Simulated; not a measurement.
# Au4Rh4Sb4, a composed functional: a self-consistent calculation at fixed positions

Program: an electronic-structure code (development build), plane waves with its own PAW datasets. The cell is a known structure type with other elements put in, at an estimated volume. It was generated, and needn't be a real material.

## Input

Lengths are in Å, energies in eV and positions fractional. Keys for the starting density, mixing and convergence are left out.

```yaml
crystal:
  lattice:
    - [6.886918, 0.0, 0.0]
    - [0.0, 4.288652, 0.0]
    - [0.0, 0.0, 7.297302]
  atoms:
    - { symbol: Au, position: [0.01156, 0.25, 0.69966] }
    - { symbol: Au, position: [0.48844, 0.75, 0.19966] }
    - { symbol: Au, position: [0.51156, 0.25, 0.80034] }
    - { symbol: Au, position: [0.98844, 0.75, 0.30034] }
    - { symbol: Rh, position: [0.30272, 0.25, 0.41656] }
    - { symbol: Rh, position: [0.19728, 0.75, 0.91656] }
    - { symbol: Rh, position: [0.80272, 0.25, 0.08344] }
    - { symbol: Rh, position: [0.69728, 0.75, 0.58344] }
    - { symbol: Sb, position: [0.18919, 0.25, 0.08955] }
    - { symbol: Sb, position: [0.31081, 0.75, 0.58955] }
    - { symbol: Sb, position: [0.68919, 0.25, 0.41045] }
    - { symbol: Sb, position: [0.81081, 0.75, 0.91045] }
kpoints:
  mp_grid: { grid: [3, 4, 3], shift: [0.0, 0.5, 0.0] }
magnetization:
  spin_polarized: false
scf:
  occupations: { method: fermi_dirac }
  lower_state_search: "off"
hamiltonian:
  pseudopotentials: { kind: paw }
  xc: { exchange: r2scan, correlation: pbesol }
basis:
  ecutwfc: 500
```

## Result

- Free energy: -104436.2817 eV per cell, -8703.0235 eV per atom (its zero depends on the PAW datasets)
- Energy extrapolated to zero smearing: -104436.1838 eV per cell
- Valence electrons: 204
- k-points at the start of the run: 8
- Spin: not polarised

Electrons near each atom are the smooth valence density's integral over a sphere (radii in Å: Au 1.40, Rh 1.40, Sb 1.40). The spheres may overlap, only waves up to 11 Å⁻¹ are summed, and the values aren't ionic charges.

| Atom | Electrons |
|---|---|
| Au 1 | 17.82 |
| Au 2 | 17.82 |
| Au 3 | 17.82 |
| Au 4 | 17.82 |
| Rh 5 | 16.62 |
| Rh 6 | 16.62 |
| Rh 7 | 16.62 |
| Rh 8 | 16.62 |
| Sb 9 | 13.39 |
| Sb 10 | 13.39 |
| Sb 11 | 13.39 |
| Sb 12 | 13.39 |

Long-wave Fourier components of the smooth valence density, as its integral over the cell times exp(-iG·r), in electrons:

| h k l | d, Å | Re | Im |
|---|---|---|---|
| 1 0 1 | 5.009 | 11.6 | 0.00 |
| 1 0 -1 | 5.009 | 11.6 | 0.00 |
| 0 1 1 | 3.697 | 5.08 | 0.00 |
| 0 1 -1 | 3.697 | -5.08 | 0.00 |
| 0 0 2 | 3.649 | -1.52 | 0.00 |
| 2 0 0 | 3.443 | -14.2 | 0.00 |
| 1 1 1 | 3.258 | 9.18 | 0.00 |
| 1 1 -1 | 3.258 | 9.18 | 0.00 |
| 1 -1 1 | 3.258 | -9.18 | 0.00 |
| 1 -1 -1 | 3.258 | -9.18 | 0.00 |
| 1 0 2 | 3.224 | 3.90 | 0.00 |
| 1 0 -2 | 3.224 | -3.90 | 0.00 |
| 2 0 1 | 3.114 | 6.95 | 0.00 |
| 2 0 -1 | 3.114 | -6.95 | 0.00 |

This state isn't known to be the ground state.
